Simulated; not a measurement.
# RhPd2Te2, LDA: a self-consistent calculation at fixed positions

Program: an electronic-structure code (development build), plane waves with its own PAW datasets. The cell is a known structure type with other elements put in, then strained and with its atoms displaced. It was generated, and needn't be a real material.

## Input

Lengths are in Å, energies in eV and positions fractional. Keys for the starting density, mixing and convergence are left out.

```yaml
crystal:
  lattice:
    - [0.077134, 4.66939, -0.011148]
    - [4.497107, 0.077134, 0.04855]
    - [2.230014, 2.386375, -5.318328]
  atoms:
    - { symbol: Rh, position: [0.994114, 0.982425, 0.005913], spin: 1, spin_axis: [0.35731, 0.38236, -0.85213] }
    - { symbol: Pd, position: [0.774333, 0.262038, 0.502207], spin: -1, spin_axis: [0.35731, 0.38236, -0.85213] }
    - { symbol: Pd, position: [0.237601, 0.764028, 0.49615], spin: 1, spin_axis: [0.35731, 0.38236, -0.85213] }
    - { symbol: Te, position: [0.382478, 0.372941, 0.251381] }
    - { symbol: Te, position: [0.641069, 0.61461, 0.757447] }
kpoints:
  mp_grid: { grid: [4, 4, 4], shift: [0.5, 0.0, 0.5] }
magnetization:
  noncollinear: true
  spin_orbit: false
scf:
  occupations: { method: gaussian, width: 0.0153 }
hamiltonian:
  pseudopotentials: { kind: paw }
  xc: lda
basis:
  ecutwfc: 420
```

## Result

- Free energy: -33619.0438 eV per cell, -6723.8088 eV per atom (its zero depends on the PAW datasets)
- Energy extrapolated to zero smearing: -33619.0436 eV per cell
- Valence electrons: 85
- k-points at the start of the run: 32
- Spin: spinor wavefunctions
- Total spin moment of the cell: about (0.2, 0.2, -0.5) μB

Electrons near each atom are the smooth valence density's integral over a sphere (radii in Å: Rh 1.40, Pd 1.40, Te 1.40). The spheres may overlap, only waves up to 11 Å⁻¹ are summed, and the values aren't ionic charges. The spin moments are the program's own, under a smooth weight round each atom that overlaps its neighbours', so an atom can show some of a neighbour's spin and they needn't add up to the total.

| Atom | Electrons | Spin moment (x, y, z), μB |
|---|---|---|
| Rh 1 | 15.73 | 0.12, 0.13, -0.30 |
| Pd 2 | 17.34 | 0.01, 0.01, -0.02 |
| Pd 3 | 17.35 | 0.01, 0.01, -0.02 |
| Te 4 | 14.22 | 0.01, 0.01, -0.01 |
| Te 5 | 14.21 | 0.01, 0.01, -0.01 |

Long-wave Fourier components of the smooth valence density, as its integral over the cell times exp(-iG·r), in electrons:

| h k l | d, Å | Re | Im |
|---|---|---|---|
| 0 0 1 | 5.336 | -16.0 | -0.72 |
| 1 0 1 | 4.285 | -7.94 | 1.91 |
| 1 0 0 | 4.268 | 0.40 | 1.58 |
| 0 1 0 | 4.175 | -3.65 | 0.79 |
| 0 1 1 | 4.110 | -2.84 | 0.75 |
| 1 1 1 | 3.293 | 6.91 | 2.85 |
| 1 -1 0 | 3.184 | 6.45 | -4.13 |
| 1 0 2 | 2.837 | 25.2 | -1.97 |
| 1 0 -1 | 2.822 | 20.6 | 0.28 |
| 0 1 -1 | 2.819 | 21.3 | 2.34 |
| 1 1 0 | 2.818 | 31.8 | -1.13 |
| 1 1 2 | 2.788 | 32.2 | -1.69 |
| 0 1 2 | 2.760 | 21.3 | 0.21 |
| 1 -1 1 | 2.757 | 32.5 | -0.18 |

This state isn't known to be the ground state.
